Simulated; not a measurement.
# CoLi3, a composed functional: a self-consistent calculation at fixed positions

Program: an electronic-structure code (development build), plane waves with its own PAW datasets. The cell is a known structure type with other elements put in, at an estimated volume. It was generated, and needn't be a real material.

## Input

Lengths are in Å, energies in eV and positions fractional. Keys for the starting density, mixing and convergence are left out.

```yaml
crystal:
  lattice:
    - [1.88845, 3.270886, 0.0]
    - [-1.88845, 3.270886, 0.0]
    - [0.0, 0.0, 3.998218]
  atoms:
    - { symbol: Co, position: [0.0, 0.0, 0.0] }
    - { symbol: Li, position: [0.0, 0.0, 0.5] }
    - { symbol: Li, position: [0.33333, 0.33334, 0.0] }
    - { symbol: Li, position: [0.66667, 0.66666, 0.0] }
kpoints:
  mp_grid: { grid: [4, 4, 3], shift: [0, 0, 0] }
magnetization:
  spin_polarized: false
scf:
  occupations: { method: fermi_dirac }
hamiltonian:
  pseudopotentials: { kind: paw }
  xc: { preset: r2scan0, exx: 0.064 }
basis:
  ecutwfc: 500
```

## Result

The hybrid ran on the mesh above. Its free energy and density were then corrected to a 6×6×5 mesh, by adding the change that an r2SCAN run showed between the two meshes.

- Free energy: -5741.0496 eV per cell, -1435.2624 eV per atom (its zero depends on the PAW datasets)
- Valence electrons: 26
- k-points at the start of the run: 8
- Spin: not polarised

Electrons near each atom are the smooth valence density's integral over a sphere (radii in Å: Co 1.39, Li 1.40). The spheres may overlap, only waves up to 11 Å⁻¹ are summed, and the values aren't ionic charges.

| Atom | Electrons |
|---|---|
| Co 1 | 16.90 |
| Li 2 | 3.62 |
| Li 3 | 3.51 |
| Li 4 | 3.51 |

Long-wave Fourier components of the smooth valence density, as its integral over the cell times exp(-iG·r), in electrons:

| h k l | d, Å | Re | Im |
|---|---|---|---|
| 0 0 1 | 3.998 | 16.6 | 0.00 |
| 0 1 0 | 3.271 | 13.3 | 0.00 |
| 1 0 0 | 3.271 | 13.3 | 0.00 |
| 1 1 0 | 3.271 | 13.3 | 0.00 |
| 0 1 1 | 2.532 | 8.19 | 0.00 |
| 0 1 -1 | 2.532 | 8.19 | 0.00 |
| 1 0 1 | 2.532 | 8.19 | 0.00 |
| 1 0 -1 | 2.532 | 8.19 | 0.00 |
| 1 1 1 | 2.532 | 8.19 | 0.00 |
| 1 1 -1 | 2.532 | 8.19 | 0.00 |
| 0 0 2 | 1.999 | 14.2 | 0.00 |
| 1 -1 0 | 1.888 | 13.5 | 0.00 |
| 2 1 0 | 1.888 | 13.5 | 0.00 |
| 1 2 0 | 1.888 | 13.5 | 0.00 |

This state isn't known to be the ground state.
